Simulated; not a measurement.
# F2Ba2O2Pd, a composed functional: a self-consistent calculation at fixed positions

Program: an electronic-structure code (development build), plane waves with its own PAW datasets. The cell matches entry 7117865 of the Crystallography Open Database, at 1.032 times its volume per atom.

## Input

Lengths are in Å, energies in eV and positions fractional. Keys for the starting density, mixing and convergence are left out.

```yaml
crystal:
  lattice:
    - [0.0, 4.183017, 0.0]
    - [4.183017, 0.0, 0.0]
    - [2.091508, 2.091508, -7.096265]
  atoms:
    - { symbol: F, position: [0.75, 0.25, 0.5] }
    - { symbol: F, position: [0.25, 0.75, 0.5] }
    - { symbol: Ba, position: [0.3652, 0.3652, 0.2696] }
    - { symbol: Ba, position: [0.6348, 0.6348, 0.7304] }
    - { symbol: O, position: [0.5, 0.0, 0.0] }
    - { symbol: O, position: [0.0, 0.5, 0.0] }
    - { symbol: Pd, position: [0.0, 0.0, 0.0] }
kpoints:
  mp_grid: { grid: [5, 5, 3], shift: [0.5, 0.5, 0.5] }
magnetization:
  spin_polarized: false
scf:
  occupations: { method: fermi_dirac }
  lower_state_search: "off"
hamiltonian:
  pseudopotentials: { kind: paw }
  xc:
    exchange: { pbe: { weight: 1.0, kappa: 0.701, mu: 0.1807 } }
    correlation: lyp
basis:
  ecutwfc: 420
```

## Result

- Free energy: -21494.8469 eV per cell, -3070.6924 eV per atom (its zero depends on the PAW datasets)
- Energy extrapolated to zero smearing: -21494.8067 eV per cell
- Valence electrons: 64
- k-points at the start of the run: 24
- Spin: not polarised

Electrons near each atom are the smooth valence density's integral over a sphere (radii in Å: F 0.96, Ba 1.40, O 0.95, Pd 1.40). The spheres may overlap, only waves up to 11 Å⁻¹ are summed, and the values aren't ionic charges.

| Atom | Electrons |
|---|---|
| F 1 | 6.70 |
| F 2 | 6.70 |
| Ba 3 | 7.39 |
| Ba 4 | 7.39 |
| O 5 | 5.61 |
| O 6 | 5.61 |
| Pd 7 | 17.33 |

Long-wave Fourier components of the smooth valence density, as its integral over the cell times exp(-iG·r), in electrons:

| h k l | d, Å | Re | Im |
|---|---|---|---|
| 0 0 1 | 7.096 | 12.5 | 0.00 |
| 0 1 0 | 4.012 | 6.79 | 0.00 |
| 1 0 0 | 4.012 | 6.79 | 0.00 |
| 0 1 1 | 4.012 | 6.79 | 0.00 |
| 1 0 1 | 4.012 | 6.79 | 0.00 |
| 0 0 2 | 3.548 | 26.0 | 0.00 |
| 0 1 2 | 3.134 | 18.1 | 0.00 |
| 0 1 -1 | 3.134 | 18.1 | 0.00 |
| 1 0 2 | 3.134 | 18.1 | 0.00 |
| 1 0 -1 | 3.134 | 18.1 | 0.00 |
| 1 -1 0 | 2.958 | -1.74 | 0.00 |
| 1 1 1 | 2.958 | -1.74 | 0.00 |
| 1 1 0 | 2.730 | 12.1 | 0.00 |
| 1 1 2 | 2.730 | 12.1 | 0.00 |

This state isn't known to be the ground state.
